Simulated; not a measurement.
# BaTm2OsO5, r2SCAN: a self-consistent calculation at fixed positions

Program: an electronic-structure code (development build), plane waves with its own PAW datasets. The cell is a known structure type with other elements put in, then strained and with its atoms displaced. It was generated, and needn't be a real material.

## Input

Lengths are in Å, energies in eV and positions fractional. Keys for the starting density, mixing and convergence are left out.

```yaml
crystal:
  lattice:
    - [0.000504, 5.66277, -0.003474]
    - [3.709872, 0.000331, 0.001727]
    - [1.8526, 2.834965, -5.560214]
  atoms:
    - { symbol: Ba, position: [0.51989, 0.494765, 0.983559] }
    - { symbol: Tm, position: [0.223829, 0.70974, 0.582855] }
    - { symbol: Tm, position: [0.785859, 0.296498, 0.416796] }
    - { symbol: Os, position: [0.981558, 0.978981, 0.009726] }
    - { symbol: O, position: [0.390349, 0.150667, 0.709764] }
    - { symbol: O, position: [0.89891, 0.139139, 0.692186] }
    - { symbol: O, position: [0.608704, 0.836423, 0.30157] }
    - { symbol: O, position: [0.086028, 0.856209, 0.295201] }
    - { symbol: O, position: [0.986246, 0.496635, 0.980872] }
kpoints:
  mp_grid: { grid: [4, 5, 3], shift: [0.5, 0.0, 0.5] }
magnetization:
  spin_polarized: false
scf:
  occupations: { method: fermi_dirac, width: 0.0548 }
  lower_state_search: standard
hamiltonian:
  pseudopotentials: { kind: paw }
  xc: r2scan
basis:
  ecutwfc: 500
```

## Result

- Free energy: -46058.0455 eV per cell, -5117.5606 eV per atom (its zero depends on the PAW datasets)
- Energy extrapolated to zero smearing: -46057.9056 eV per cell
- Valence electrons: 102
- k-points at the start of the run: 30
- Spin: not polarised

Electrons near each atom are the smooth valence density's integral over a sphere (radii in Å: Ba 1.40, Tm 1.40, Os 1.40, O 0.95). The spheres may overlap, only waves up to 11 Å⁻¹ are summed, and the values aren't ionic charges.

| Atom | Electrons |
|---|---|
| Ba 1 | 7.44 |
| Tm 2 | 21.21 |
| Tm 3 | 21.26 |
| Os 4 | 15.59 |
| O 5 | 5.74 |
| O 6 | 5.74 |
| O 7 | 5.79 |
| O 8 | 5.71 |
| O 9 | 6.01 |

Long-wave Fourier components of the smooth valence density, as its integral over the cell times exp(-iG·r), in electrons:

| h k l | d, Å | Re | Im |
|---|---|---|---|
| 0 0 1 | 5.559 | -15.9 | 0.53 |
| 1 0 1 | 5.048 | 24.6 | 0.53 |
| 1 0 0 | 5.043 | 19.9 | 2.96 |
| 0 1 0 | 3.520 | 3.49 | 1.62 |
| 0 1 1 | 3.518 | 4.40 | -0.06 |
| 1 1 1 | 3.103 | -24.3 | 2.29 |
| 1 -1 0 | 3.103 | -22.1 | -0.69 |
| 1 0 2 | 3.103 | -14.5 | 1.21 |
| 1 0 -1 | 3.099 | -12.2 | 2.88 |
| 2 0 1 | 2.831 | 28.3 | -0.46 |
| 0 0 2 | 2.780 | 16.4 | 0.58 |
| 1 -1 1 | 2.711 | 30.9 | -2.97 |
| 1 1 0 | 2.710 | 33.0 | 0.13 |
| 1 1 2 | 2.710 | 32.1 | -2.62 |

This state isn't known to be the ground state.
